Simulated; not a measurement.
# S2SiF6, PBE: a self-consistent calculation at fixed positions

Program: an electronic-structure code (development build), plane waves with its own PAW datasets. The cell is a known structure type with other elements put in, at an estimated volume. It was generated, and needn't be a real material.

## Input

Lengths are in Å, energies in eV and positions fractional. Keys for the starting density, mixing and convergence are left out.

```yaml
crystal:
  lattice:
    - [3.127069, 5.416241, 0.0]
    - [-3.127069, 5.416241, 0.0]
    - [0.0, 0.0, 5.18583]
  atoms:
    - { symbol: S, position: [0.33333, 0.33334, 0.33] }
    - { symbol: S, position: [0.66667, 0.66666, 0.67] }
    - { symbol: Si, position: [0.0, 0.0, 0.0] }
    - { symbol: F, position: [0.139, 0.722, 0.799] }
    - { symbol: F, position: [0.139, 0.139, 0.799] }
    - { symbol: F, position: [0.722, 0.139, 0.799] }
    - { symbol: F, position: [0.861, 0.278, 0.201] }
    - { symbol: F, position: [0.278, 0.861, 0.201] }
    - { symbol: F, position: [0.861, 0.861, 0.201] }
kpoints:
  mp_grid: { grid: [4, 4, 4], shift: [0.0, 0.0, 0.0] }
magnetization:
  spin_polarized: false
scf:
  occupations: { method: fermi_dirac, width: 0.0162 }
  lower_state_search: "off"
hamiltonian:
  pseudopotentials: { kind: paw }
  xc: pbe
basis:
  ecutwfc: 420
```

## Result

- Free energy: -7282.2334 eV per cell, -809.1370 eV per atom (its zero depends on the PAW datasets)
- Energy extrapolated to zero smearing: -7282.2237 eV per cell
- Valence electrons: 58
- k-points at the start of the run: 13
- Spin: not polarised

Electrons near each atom are the smooth valence density's integral over a sphere (radii in Å: S 1.32, Si 1.40, F 0.96). The spheres may overlap, only waves up to 11 Å⁻¹ are summed, and the values aren't ionic charges.

| Atom | Electrons |
|---|---|
| S 1 | 4.41 |
| S 2 | 4.41 |
| Si 3 | 5.15 |
| F 4 | 6.64 |
| F 5 | 6.64 |
| F 6 | 6.64 |
| F 7 | 6.64 |
| F 8 | 6.64 |
| F 9 | 6.64 |

Long-wave Fourier components of the smooth valence density, as its integral over the cell times exp(-iG·r), in electrons:

| h k l | d, Å | Re | Im |
|---|---|---|---|
| 0 1 0 | 5.416 | 12.5 | 0.00 |
| 1 0 0 | 5.416 | 12.5 | 0.00 |
| 1 1 0 | 5.416 | 12.5 | 0.00 |
| 0 0 1 | 5.186 | 9.97 | 0.00 |
| 0 1 1 | 3.746 | 8.34 | 0.00 |
| 0 1 -1 | 3.746 | 5.38 | 0.00 |
| 1 0 1 | 3.746 | 8.34 | 0.00 |
| 1 0 -1 | 3.746 | 5.38 | 0.00 |
| 1 1 1 | 3.746 | 5.38 | 0.00 |
| 1 1 -1 | 3.746 | 8.34 | 0.00 |
| 1 2 0 | 3.127 | -2.25 | 0.00 |
| 1 -1 0 | 3.127 | -2.25 | 0.00 |
| 2 1 0 | 3.127 | -2.25 | 0.00 |
| 0 2 0 | 2.708 | -14.6 | 0.00 |

This state isn't known to be the ground state.
